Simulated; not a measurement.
# YbNiF6, a composed functional: a self-consistent calculation at fixed positions

Program: an electronic-structure code (development build), plane waves with its own PAW datasets. The cell is a known structure type with other elements put in, then strained and with its atoms displaced. It was generated, and needn't be a real material.

## Input

Lengths are in Å, energies in eV and positions fractional. Keys for the starting density, mixing and convergence are left out.

```yaml
crystal:
  lattice:
    - [3.43545, 1.963256, 2.166073]
    - [-3.486079, 2.028649, 2.186597]
    - [0.031318, -4.08017, 2.257575]
  atoms:
    - { symbol: Yb, position: [0.480318, 0.487575, 0.490258] }
    - { symbol: Ni, position: [0.996667, 0.979268, 0.995538] }
    - { symbol: F, position: [0.24595, 0.892226, 0.262529] }
    - { symbol: F, position: [0.242034, 0.273115, 0.923277] }
    - { symbol: F, position: [0.906577, 0.292321, 0.285592] }
    - { symbol: F, position: [0.755436, 0.095194, 0.713738] }
    - { symbol: F, position: [0.119588, 0.73182, 0.76532] }
    - { symbol: F, position: [0.724804, 0.717031, 0.079941] }
kpoints:
  mp_grid: { grid: [4, 4, 4], shift: [0.0, 0.0, 0.5] }
magnetization:
  spin_polarized: false
scf:
  occupations: { method: fermi_dirac }
  lower_state_search: "off"
hamiltonian:
  pseudopotentials: { kind: paw }
  xc: { exchange: rpw86, correlation: lda }
basis:
  ecutwfc: 420
```

## Result

- Free energy: -24793.2232 eV per cell, -3099.1529 eV per atom (its zero depends on the PAW datasets)
- Energy extrapolated to zero smearing: -24793.1067 eV per cell
- Valence electrons: 84
- k-points at the start of the run: 32
- Spin: not polarised

Electrons near each atom are the smooth valence density's integral over a sphere (radii in Å: Yb 1.40, Ni 1.38, F 0.96). The spheres may overlap, only waves up to 11 Å⁻¹ are summed, and the values aren't ionic charges.

| Atom | Electrons |
|---|---|
| Yb 1 | 21.69 |
| Ni 2 | 20.66 |
| F 3 | 6.80 |
| F 4 | 6.78 |
| F 5 | 6.72 |
| F 6 | 6.74 |
| F 7 | 6.83 |
| F 8 | 6.78 |

Long-wave Fourier components of the smooth valence density, as its integral over the cell times exp(-iG·r), in electrons:

| h k l | d, Å | Re | Im |
|---|---|---|---|
| 0 0 1 | 4.533 | 4.28 | -0.92 |
| 0 1 0 | 4.450 | 1.33 | 0.93 |
| 1 0 0 | 4.388 | 5.58 | -2.91 |
| 0 1 -1 | 3.524 | 27.8 | 2.70 |
| 1 0 -1 | 3.466 | 29.2 | -1.17 |
| 1 -1 0 | 3.460 | 27.5 | 0.50 |
| 0 1 1 | 2.913 | 27.0 | 7.41 |
| 1 0 1 | 2.911 | 28.7 | 1.79 |
| 1 1 0 | 2.870 | 29.6 | 3.20 |
| 1 -1 1 | 2.764 | 5.38 | -3.62 |
| 1 -1 -1 | 2.737 | 9.78 | -2.76 |
| 1 1 -1 | 2.732 | 5.48 | -2.01 |
| 0 0 2 | 2.266 | 12.7 | 3.74 |
| 0 2 0 | 2.225 | 10.1 | 5.94 |

This state isn't known to be the ground state.
